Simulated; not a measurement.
# Se2CrK, PBEsol: a self-consistent calculation at fixed positions

Program: an electronic-structure code (development build), plane waves with its own PAW datasets. The cell matches entry 4004049 of the Crystallography Open Database, at 1.000 times its volume per atom.

## Input

Lengths are in Å, energies in eV and positions fractional. Keys for the starting density, mixing and convergence are left out.

```yaml
crystal:
  lattice:
    - [0.0, 3.801511, 0.0]
    - [3.29252, -1.900756, 0.0]
    - [-1.09593, 1.900756, -7.392806]
  atoms:
    - { symbol: Se, position: [0.77273, 0.72715, 0.18169] }
    - { symbol: Se, position: [0.22727, 0.27285, 0.81831] }
    - { symbol: Cr, position: [0.5, 0.0, 0.0] }
    - { symbol: K, position: [0.0, 0.5, 0.5] }
kpoints:
  mp_grid: { grid: [6, 6, 3], shift: [0.5, 0.5, 0.5] }
magnetization:
  spin_polarized: false
scf:
  occupations: { method: fermi_dirac }
  lower_state_search: "off"
hamiltonian:
  pseudopotentials: { kind: paw }
  xc: pbesol
basis:
  ecutwfc: 420
```

## Result

- Free energy: -15715.4845 eV per cell, -3928.8711 eV per atom (its zero depends on the PAW datasets)
- Energy extrapolated to zero smearing: -15715.3672 eV per cell
- Valence electrons: 55
- k-points at the start of the run: 54
- Spin: not polarised

Electrons near each atom are the smooth valence density's integral over a sphere (radii in Å: Se 1.40, Cr 1.40, K 1.40). The spheres may overlap, only waves up to 11 Å⁻¹ are summed, and the values aren't ionic charges.

| Atom | Electrons |
|---|---|
| Se 1 | 15.04 |
| Se 2 | 15.04 |
| Cr 3 | 13.25 |
| K 4 | 7.88 |

Long-wave Fourier components of the smooth valence density, as its integral over the cell times exp(-iG·r), in electrons:

| h k l | d, Å | Re | Im |
|---|---|---|---|
| 0 0 1 | 7.393 | 17.5 | 0.00 |
| 0 0 2 | 3.696 | 0.23 | 0.00 |
| 0 1 0 | 3.257 | 1.15 | 0.00 |
| 1 0 0 | 3.256 | -1.17 | 0.00 |
| 1 -1 1 | 3.256 | -1.17 | 0.00 |
| 1 -1 0 | 3.156 | 6.68 | 0.00 |
| 1 0 1 | 3.156 | 6.68 | 0.00 |
| 0 1 -1 | 3.156 | -6.68 | 0.00 |
| 0 1 1 | 2.831 | 31.3 | 0.00 |
| 1 0 -1 | 2.831 | -31.3 | 0.00 |
| 1 -1 2 | 2.831 | -31.3 | 0.00 |
| 1 0 2 | 2.644 | 8.94 | 0.00 |
| 1 -1 -1 | 2.644 | 8.94 | 0.00 |
| 0 1 -2 | 2.643 | -8.93 | 0.00 |

This state isn't known to be the ground state.
